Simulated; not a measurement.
# RbS, PBE: a self-consistent calculation at fixed positions

Program: an electronic-structure code (development build), plane waves with its own PAW datasets. The system is an isolated atom, molecule or cluster in a periodic box.

## Input

Lengths are in Å, energies in eV and positions fractional. Keys for the starting density, mixing and convergence are left out.

```yaml
crystal:
  lattice:
    - [10.753025, 0.0, 0.0]
    - [0.0, 10.204162, 0.0]
    - [0.0, 0.0, 12.801058]
  atoms:
    - { symbol: Rb, position: [0.51181, 0.953017, 0.265119] }
    - { symbol: S, position: [0.699842, 0.906091, 0.073516] }
kpoints:
  mp_grid: { grid: [1, 1, 1], shift: [0.0, 0.0, 0.0] }
magnetization:
  spin_polarized: false
scf:
  occupations: { method: cold, width: 0.2198 }
  lower_state_search: "off"
hamiltonian:
  pseudopotentials: { kind: paw }
  xc: pbe
basis:
  ecutwfc: 420
```

## Result

- Free energy: -4167.9942 eV per cell, -2083.9971 eV per atom (its zero depends on the PAW datasets)
- Energy extrapolated to zero smearing: -4167.9792 eV per cell
- Valence electrons: 15
- k-points at the start of the run: 1
- Spin: not polarised

Electrons near each atom are the smooth valence density's integral over a sphere (radii in Å: Rb 1.40, S 1.32). The spheres may overlap, only waves up to 11 Å⁻¹ are summed, and the values aren't ionic charges.

| Atom | Electrons |
|---|---|
| Rb 1 | 7.43 |
| S 2 | 4.95 |

Long-wave Fourier components of the smooth valence density, as its integral over the cell times exp(-iG·r), in electrons:

| h k l | d, Å | Re | Im |
|---|---|---|---|
| 0 0 1 | 12.801 | 4.94 | -10.8 |
| 1 0 0 | 10.753 | -9.73 | 6.49 |
| 0 1 0 | 10.204 | 12.6 | 5.68 |
| 1 0 1 | 8.234 | 2.13 | 13.2 |
| 1 0 -1 | 8.234 | -4.04 | -3.35 |
| 0 1 1 | 7.979 | 7.26 | -6.61 |
| 0 1 -1 | 7.979 | 0.02 | 12.0 |
| 1 1 0 | 7.402 | -11.7 | 1.88 |
| 1 -1 0 | 7.402 | -5.34 | 8.13 |
| 1 1 1 | 6.408 | -3.18 | 11.9 |
| 1 1 -1 | 6.408 | -3.08 | -5.69 |
| 1 -1 1 | 6.408 | 6.79 | 10.3 |
| 1 -1 -1 | 6.408 | -3.00 | -1.52 |
| 0 0 2 | 6.401 | -3.76 | -2.99 |

This state isn't known to be the ground state.
